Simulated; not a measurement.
# Pt4Re, ωPBEh: a self-consistent calculation at fixed positions

Program: an electronic-structure code (development build), plane waves with its own PAW datasets. The cell is a known structure type with other elements put in, at an estimated volume. It was generated, and needn't be a real material.

## Input

Lengths are in Å, energies in eV and positions fractional. Keys for the starting density, mixing and convergence are left out.

```yaml
crystal:
  lattice:
    - [0.0, 0.0, 3.815085]
    - [3.040643, -3.040643, 1.907542]
    - [3.040643, 3.040643, -1.907542]
  atoms:
    - { symbol: Pt, position: [0.4, 0.8, 0.6] }
    - { symbol: Pt, position: [0.2, 0.4, 0.8] }
    - { symbol: Pt, position: [0.6, 0.2, 0.4] }
    - { symbol: Pt, position: [0.8, 0.6, 0.2] }
    - { symbol: Re, position: [0.0, 0.0, 0.0] }
kpoints:
  mp_grid: { grid: [3, 3, 3], shift: [0, 0, 0] }
magnetization:
  spin_polarized: false
scf:
  occupations: { method: cold, width: 0.0298 }
hamiltonian:
  pseudopotentials: { kind: paw }
  xc: wpbeh
basis:
  ecutwfc: 420
```

## Result

The hybrid ran on the mesh above. Its free energy and density were then corrected to a 6×4×4 mesh, by adding the change that a PBE run showed between the two meshes.

- Free energy: -60914.5802 eV per cell, -12182.9160 eV per atom (its zero depends on the PAW datasets)
- Valence electrons: 87
- k-points at the start of the run: 6
- Spin: not polarised

Electrons near each atom are the smooth valence density's integral over a sphere (radii in Å: Pt 1.40, Re 1.40). The spheres may overlap, only waves up to 11 Å⁻¹ are summed, and the values aren't ionic charges.

| Atom | Electrons |
|---|---|
| Pt 1 | 17.38 |
| Pt 2 | 17.38 |
| Pt 3 | 17.38 |
| Pt 4 | 17.38 |
| Re 5 | 13.70 |

Long-wave Fourier components of the smooth valence density, as its integral over the cell times exp(-iG·r), in electrons:

| h k l | d, Å | Re | Im |
|---|---|---|---|
| 0 0 1 | 4.300 | -2.97 | 0.00 |
| 0 1 0 | 4.300 | -2.97 | 0.00 |
| 1 0 0 | 3.232 | -2.83 | 0.00 |
| 1 0 -1 | 3.232 | -2.84 | 0.00 |
| 1 1 0 | 3.232 | -2.83 | 0.00 |
| 1 1 -1 | 3.232 | -2.83 | 0.00 |
| 0 1 1 | 3.041 | -2.77 | 0.00 |
| 0 1 -1 | 3.041 | -2.77 | 0.00 |
| 1 0 -2 | 2.215 | -2.18 | 0.00 |
| 1 1 1 | 2.215 | -2.18 | 0.00 |
| 1 1 -2 | 2.215 | 35.4 | 0.00 |
| 1 -1 -1 | 2.215 | 35.4 | 0.00 |
| 1 0 1 | 2.215 | 35.4 | 0.00 |
| 1 2 0 | 2.215 | 35.4 | 0.00 |

This state isn't known to be the ground state.
